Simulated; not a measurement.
# Cu4Tm3Ge4, r2SCAN: a self-consistent calculation at fixed positions

Program: an electronic-structure code (development build), plane waves with its own PAW datasets. The cell is a slab in vacuum. It was generated, and needn't be a real material.

## Input

Lengths are in Å, energies in eV and positions fractional. Keys for the starting density, mixing and convergence are left out.

```yaml
crystal:
  lattice:
    - [4.285276, 0.0, 0.0]
    - [-0.050834, 6.751525, 0.0]
    - [0.0, 0.0, 17.62834]
  atoms:
    - { symbol: Cu, position: [0.689347, 0.033506, 0.056693] }
    - { symbol: Cu, position: [0.775122, 0.474312, 0.338205] }
    - { symbol: Cu, position: [0.808665, 0.446147, 0.066464] }
    - { symbol: Cu, position: [0.720906, 0.077117, 0.337869] }
    - { symbol: Tm, position: [0.276725, 0.775922, 0.295604] }
    - { symbol: Tm, position: [0.253323, 0.741786, 0.099131] }
    - { symbol: Ge, position: [0.747859, 0.57613, 0.198057] }
    - { symbol: Ge, position: [0.800889, 0.926394, 0.203535] }
    - { symbol: Ge, position: [0.233145, 0.299352, 0.376358] }
    - { symbol: Ge, position: [0.258937, 0.233162, 0.017287] }
    - { symbol: Tm, position: [0.254982, 0.229465, 0.207608] }
kpoints:
  mp_grid: { grid: [4, 3, 1], shift: [0.0, 0.5, 0.0] }
magnetization:
  spin_polarized: false
scf:
  occupations: { method: gaussian, width: 0.1857 }
  lower_state_search: standard
hamiltonian:
  pseudopotentials: { kind: paw }
  xc: r2scan
basis:
  ecutwfc: 500
```

## Result

- Free energy: -82501.3357 eV per cell, -7500.1214 eV per atom (its zero depends on the PAW datasets)
- Energy extrapolated to zero smearing: -82501.0073 eV per cell
- Valence electrons: 201
- k-points at the start of the run: 7
- Spin: not polarised

Electrons near each atom are the smooth valence density's integral over a sphere (radii in Å: Cu 1.40, Tm 1.40, Ge 1.40). The spheres may overlap, only waves up to 11 Å⁻¹ are summed, and the values aren't ionic charges.

| Atom | Electrons |
|---|---|
| Cu 1 | 18.34 |
| Cu 2 | 18.44 |
| Cu 3 | 18.38 |
| Cu 4 | 18.37 |
| Tm 5 | 20.86 |
| Tm 6 | 20.83 |
| Ge 7 | 13.20 |
| Ge 8 | 13.25 |
| Ge 9 | 12.77 |
| Ge 10 | 12.68 |
| Tm 11 | 20.80 |

Long-wave Fourier components of the smooth valence density, as the integral over the cell of the density times exp(-iG·r), in electrons:

| h k l | d, Å | Re | Im |
|---|---|---|---|
| 0 0 1 | 17.628 | 45.3 | -140 |
| 0 0 2 | 8.814 | -28.7 | -17.6 |
| 0 1 0 | 6.752 | 1.31 | -13.6 |
| 0 1 1 | 6.305 | 4.43 | 1.65 |
| 0 1 -1 | 6.305 | 4.83 | 2.69 |
| 0 0 3 | 5.876 | 44.0 | -25.1 |
| 0 1 2 | 5.360 | 14.8 | -18.8 |
| 0 1 -2 | 5.360 | -18.8 | -13.5 |
| 0 1 3 | 4.432 | -7.05 | -10.3 |
| 0 1 -3 | 4.432 | 9.87 | -27.6 |
| 0 0 4 | 4.407 | -10.7 | -54.3 |
| 1 0 0 | 4.285 | -0.64 | 7.54 |
| 1 0 1 | 4.164 | 4.90 | -0.06 |
| 1 0 -1 | 4.164 | -5.34 | 0.44 |

This state isn't known to be the ground state. Spin polarisation was switched off, and a magnetic state may lie much lower.
